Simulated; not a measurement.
# Sr2BiSbO6, a composed functional: a self-consistent calculation at fixed positions

Program: an electronic-structure code (development build), plane waves with its own PAW datasets. The cell is a slab in vacuum. It was generated, and needn't be a real material.

## Input

Lengths are in Å, energies in eV and positions fractional. Keys for the starting density, mixing and convergence are left out.

```yaml
crystal:
  lattice:
    - [6.00637, 0.0, 0.0]
    - [2.904725, 5.149629, 0.0]
    - [0.0, 0.0, 14.171856]
  atoms:
    - { symbol: Sr, position: [0.040621, 0.045658, 0.302312] }
    - { symbol: Sr, position: [0.374893, 0.366489, 0.135137] }
    - { symbol: Bi, position: [0.037493, 0.040063, 0.035668] }
    - { symbol: Sb, position: [0.706662, 0.698749, 0.209413] }
    - { symbol: O, position: [0.844014, 0.876052, 0.139798] }
    - { symbol: O, position: [0.390908, 0.865061, 0.129532] }
    - { symbol: O, position: [0.551929, 0.561257, 0.291614] }
    - { symbol: O, position: [0.025212, 0.565903, 0.288126] }
    - { symbol: O, position: [0.872314, 0.398838, 0.132834] }
    - { symbol: O, position: [0.533511, 0.024433, 0.302897] }
kpoints:
  mp_grid: { grid: [4, 4, 1], shift: [0.5, 0.0, 0.0] }
magnetization:
  spin_polarized: false
scf:
  occupations: { method: fermi_dirac, width: 0.0135 }
  lower_state_search: "off"
hamiltonian:
  pseudopotentials: { kind: paw }
  xc: { exchange: r2scan, correlation: pbesol }
basis:
  ecutwfc: 500
```

## Result

- Free energy: -29476.2644 eV per cell, -2947.6264 eV per atom (its zero depends on the PAW datasets)
- Energy extrapolated to zero smearing: -29476.2607 eV per cell
- Valence electrons: 86
- k-points at the start of the run: 8
- Spin: not polarised

Electrons near each atom are the smooth valence density's integral over a sphere (radii in Å: Sr 1.40, Bi 1.40, Sb 1.40, O 0.95). The spheres may overlap, only waves up to 11 Å⁻¹ are summed, and the values aren't ionic charges.

| Atom | Electrons |
|---|---|
| Sr 1 | 7.86 |
| Sr 2 | 7.92 |
| Bi 3 | 12.60 |
| Sb 4 | 14.11 |
| O 5 | 5.73 |
| O 6 | 5.69 |
| O 7 | 5.66 |
| O 8 | 5.62 |
| O 9 | 5.75 |
| O 10 | 5.52 |

Long-wave Fourier components of the smooth valence density, as its integral over the cell times exp(-iG·r), in electrons:

| h k l | d, Å | Re | Im |
|---|---|---|---|
| 0 0 1 | 14.172 | 27.7 | -64.1 |
| 0 0 2 | 7.086 | -24.5 | -23.2 |
| 1 0 0 | 5.231 | 7.18 | 9.14 |
| 0 1 0 | 5.150 | 7.59 | 9.48 |
| 1 1 0 | 5.145 | -1.92 | -12.7 |
| 1 0 1 | 4.908 | 18.9 | 0.99 |
| 1 0 -1 | 4.908 | -2.64 | -0.66 |
| 0 1 1 | 4.840 | 18.6 | 0.49 |
| 0 1 -1 | 4.840 | -3.85 | -1.18 |
| 1 1 1 | 4.836 | -2.51 | 3.12 |
| 1 1 -1 | 4.836 | 13.6 | -14.3 |
| 0 0 3 | 4.724 | -0.22 | 2.96 |
| 1 0 2 | 4.209 | 14.7 | -12.6 |
| 1 0 -2 | 4.209 | 6.27 | -11.2 |

This state isn't known to be the ground state.
